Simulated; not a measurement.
# F6PdCs2, r2SCAN: a self-consistent calculation at fixed positions

Program: an electronic-structure code (development build), plane waves with its own PAW datasets. The cell is strained, with displaced atoms. It was generated, and needn't be a real material.

## Input

Lengths are in Å, energies in eV and positions fractional. Keys for the starting density, mixing and convergence are left out.

```yaml
crystal:
  lattice:
    - [0.163145, 4.38716, 4.567427]
    - [4.74801, 0.199831, 4.530742]
    - [4.928305, 4.53077, 0.019536]
  atoms:
    - { symbol: F, position: [0.774255, 0.219047, 0.222294] }
    - { symbol: F, position: [0.203025, 0.803687, 0.20665] }
    - { symbol: F, position: [0.238034, 0.769414, 0.804428] }
    - { symbol: F, position: [0.785136, 0.206031, 0.77345] }
    - { symbol: F, position: [0.225764, 0.230475, 0.787818] }
    - { symbol: F, position: [0.782793, 0.759593, 0.249079] }
    - { symbol: Pd, position: [0.012604, 0.978953, 0.019605] }
    - { symbol: Cs, position: [0.222185, 0.27183, 0.24717] }
    - { symbol: Cs, position: [0.76147, 0.741166, 0.738479] }
kpoints:
  mp_grid: { grid: [4, 4, 4], shift: [0.0, 0.5, 0.5] }
magnetization:
  spin_polarized: true
  magnetic_field: 165.98
scf:
  occupations: { method: cold, width: 0.0244 }
hamiltonian:
  pseudopotentials: { kind: paw }
  xc: r2scan
basis:
  ecutwfc: 500
```

## Result

- Free energy: -23217.8602 eV per cell, -2579.7622 eV per atom (its zero depends on the PAW datasets)
- Energy extrapolated to zero smearing: -23217.8602 eV per cell
- Valence electrons: 78
- k-points at the start of the run: 32
- Spin: collinear, with every site's spin moment under 0.01 μB

Electrons near each atom are the smooth valence density's integral over a sphere (radii in Å: F 0.96, Pd 1.40, Cs 1.40). The spheres may overlap, only waves up to 11 Å⁻¹ are summed, and the values aren't ionic charges.

| Atom | Electrons |
|---|---|
| F 1 | 6.63 |
| F 2 | 6.92 |
| F 3 | 6.65 |
| F 4 | 6.66 |
| F 5 | 6.62 |
| F 6 | 6.64 |
| Pd 7 | 18.04 |
| Cs 8 | 6.69 |
| Cs 9 | 6.68 |

Long-wave Fourier components of the smooth valence density, as its integral over the cell times exp(-iG·r), in electrons:

| h k l | d, Å | Re | Im |
|---|---|---|---|
| 1 1 1 | 5.392 | 23.0 | -1.37 |
| 0 0 1 | 5.357 | 22.3 | -2.03 |
| 1 0 0 | 5.140 | 23.4 | -0.97 |
| 0 1 0 | 5.083 | 20.7 | 1.82 |
| 0 1 1 | 4.746 | 17.3 | -0.03 |
| 1 1 0 | 4.539 | 16.7 | 0.66 |
| 1 0 1 | 4.350 | 17.2 | -8.19 |
| 1 1 2 | 3.334 | 10.1 | -3.95 |
| 1 0 -1 | 3.288 | 8.94 | -1.18 |
| 1 2 1 | 3.273 | 8.99 | 2.71 |
| 2 1 1 | 3.161 | 8.31 | -2.03 |
| 0 1 -1 | 3.120 | 8.19 | 3.00 |
| 1 -1 0 | 3.093 | 8.43 | -2.31 |
| 1 2 2 | 2.890 | 5.19 | 0.10 |

This state isn't known to be the ground state.
